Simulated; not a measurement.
# In2Te4K2, a composed functional: a self-consistent calculation at fixed positions

Program: an electronic-structure code (development build), plane waves with its own PAW datasets. The cell is strained, with displaced atoms. It was generated, and needn't be a real material.

## Input

Lengths are in Å, energies in eV and positions fractional. Keys for the starting density, mixing and convergence are left out.

```yaml
crystal:
  lattice:
    - [-4.173586, 4.203988, 3.675133]
    - [4.171305, -4.167506, 3.630444]
    - [4.178552, 4.172473, -3.633073]
  atoms:
    - { symbol: In, position: [0.763591, 0.30581, 0.540236] }
    - { symbol: In, position: [0.240421, 0.730608, 0.499101] }
    - { symbol: Te, position: [0.64672, 0.158802, 0.878632] }
    - { symbol: Te, position: [0.164643, 0.315985, 0.46512] }
    - { symbol: Te, position: [0.340251, 0.843498, 0.165806] }
    - { symbol: Te, position: [0.784589, 0.628412, 0.498354] }
    - { symbol: K, position: [0.251938, 0.280331, 0.029728] }
    - { symbol: K, position: [0.717835, 0.749307, 0.971925] }
kpoints:
  mp_grid: { grid: [3, 4, 3], shift: [0.5, 0.0, 0.5] }
magnetization:
  spin_polarized: false
scf:
  occupations: { method: fermi_dirac, width: 0.0654 }
  lower_state_search: "off"
hamiltonian:
  pseudopotentials: { kind: paw }
  xc: { exchange: { rpw86: 0.58, rpbe: 0.42 }, correlation: pbe }
basis:
  ecutwfc: 420
```

## Result

- Free energy: -42415.8123 eV per cell, -5301.9765 eV per atom (its zero depends on the PAW datasets)
- Energy extrapolated to zero smearing: -42415.8123 eV per cell
- Valence electrons: 108
- k-points at the start of the run: 19
- Spin: not polarised

Electrons near each atom are the smooth valence density's integral over a sphere (radii in Å: In 1.40, Te 1.40, K 1.40). The spheres may overlap, only waves up to 11 Å⁻¹ are summed, and the values aren't ionic charges.

| Atom | Electrons |
|---|---|
| In 1 | 11.70 |
| In 2 | 11.52 |
| Te 3 | 14.15 |
| Te 4 | 14.23 |
| Te 5 | 14.17 |
| Te 6 | 14.42 |
| K 7 | 7.87 |
| K 8 | 7.87 |

Long-wave Fourier components of the smooth valence density, as the integral over the cell of the density times exp(-iG·r), in electrons:

| h k l | d, Å | Re | Im |
|---|---|---|---|
| 0 0 1 | 5.917 | -17.2 | -2.90 |
| 1 -1 0 | 5.910 | -18.7 | -0.95 |
| 1 0 0 | 5.533 | -5.61 | 0.74 |
| 1 0 -1 | 5.500 | 2.74 | 1.32 |
| 0 1 0 | 5.496 | -6.31 | -2.01 |
| 0 1 -1 | 5.478 | 12.2 | -0.17 |
| 1 -1 1 | 4.188 | 5.71 | 2.06 |
| 1 -1 -1 | 4.175 | -0.40 | 5.56 |
| 1 1 -1 | 3.653 | 12.4 | 8.22 |
| 1 0 1 | 3.345 | -36.1 | -0.42 |
| 2 -1 0 | 3.343 | 32.3 | 3.76 |
| 0 1 1 | 3.333 | 32.1 | -1.35 |
| 2 -1 -1 | 3.332 | -27.5 | -2.35 |
| 1 0 -2 | 3.323 | 21.5 | 5.37 |

This state isn't known to be the ground state.
